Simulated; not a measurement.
# Li4Co2Sn2O8, r2SCAN: a self-consistent calculation at fixed positions

Program: an electronic-structure code (development build), plane waves with its own PAW datasets. The cell is a known structure type with other elements put in, at an estimated volume. It was generated, and needn't be a real material.

## Input

Lengths are in Å, energies in eV and positions fractional. Keys for the starting density, mixing and convergence are left out.

```yaml
crystal:
  lattice:
    - [5.549073, 0.0, 0.0]
    - [0.0, 5.8773, 0.0]
    - [0.001452, 0.0, 6.946314]
  atoms:
    - { symbol: Li, position: [0.296, 0.1626, 0.447] }
    - { symbol: Li, position: [0.796, 0.8374, 0.947] }
    - { symbol: Li, position: [0.308, 0.66, 0.207] }
    - { symbol: Li, position: [0.808, 0.34, 0.707] }
    - { symbol: Co, position: [0.7995, 0.32729, 0.2065] }
    - { symbol: Co, position: [0.2995, 0.67271, 0.7065] }
    - { symbol: Sn, position: [0.29901, 0.17253, 0.95221] }
    - { symbol: Sn, position: [0.79901, 0.82747, 0.45221] }
    - { symbol: O, position: [0.4287, 0.3297, 0.1985] }
    - { symbol: O, position: [0.9287, 0.6703, 0.6985] }
    - { symbol: O, position: [0.9231, 0.183, 0.9564] }
    - { symbol: O, position: [0.4231, 0.817, 0.4564] }
    - { symbol: O, position: [0.4177, 0.837, 0.9502] }
    - { symbol: O, position: [0.9177, 0.163, 0.4502] }
    - { symbol: O, position: [0.424, 0.342, 0.7082] }
    - { symbol: O, position: [0.924, 0.658, 0.2082] }
kpoints:
  mp_grid: { grid: [3, 3, 3], shift: [0.0, 0.0, 0.5] }
magnetization:
  spin_polarized: false
scf:
  occupations: { method: fermi_dirac }
  lower_state_search: "off"
hamiltonian:
  pseudopotentials: { kind: paw }
  xc: r2scan
basis:
  ecutwfc: 500
```

## Result

- Free energy: -27709.1721 eV per cell, -1731.8233 eV per atom (its zero depends on the PAW datasets)
- Energy extrapolated to zero smearing: -27708.8068 eV per cell
- Valence electrons: 122
- k-points at the start of the run: 10
- Spin: not polarised

Electrons near each atom are the smooth valence density's integral over a sphere (radii in Å: Li 1.40, Co 1.39, Sn 1.40, O 0.95). The spheres may overlap, only waves up to 11 Å⁻¹ are summed, and the values aren't ionic charges.

| Atom | Electrons |
|---|---|
| Li 1 | 2.85 |
| Li 2 | 2.85 |
| Li 3 | 3.00 |
| Li 4 | 3.00 |
| Co 5 | 16.37 |
| Co 6 | 16.37 |
| Sn 7 | 12.33 |
| Sn 8 | 12.33 |
| O 9 | 5.62 |
| O 10 | 5.62 |
| O 11 | 5.62 |
| O 12 | 5.62 |
| O 13 | 5.62 |
| O 14 | 5.62 |
| O 15 | 5.60 |
| O 16 | 5.60 |

Long-wave Fourier components of the smooth valence density, as its integral over the cell times exp(-iG·r), in electrons:

| h k l | d, Å | Re | Im |
|---|---|---|---|
| 0 1 0 | 5.877 | -4.73 | 0.00 |
| 0 1 1 | 4.487 | -17.2 | -21.1 |
| 0 1 -1 | 4.487 | 17.2 | -21.1 |
| 1 0 1 | 4.336 | 24.2 | -17.4 |
| 1 0 -1 | 4.335 | -30.4 | -0.04 |
| 1 1 0 | 4.035 | 7.83 | -2.75 |
| 1 -1 0 | 4.035 | -7.83 | 2.75 |
| 1 1 1 | 3.489 | -11.2 | -6.52 |
| 1 -1 1 | 3.489 | -11.2 | -6.52 |
| 1 1 -1 | 3.489 | 4.57 | -11.6 |
| 1 -1 -1 | 3.489 | 4.57 | -11.6 |
| 0 0 2 | 3.473 | -8.27 | -3.32 |
| 0 1 2 | 2.990 | 34.1 | 22.3 |
| 0 1 -2 | 2.990 | 34.1 | -22.3 |

This state isn't known to be the ground state.
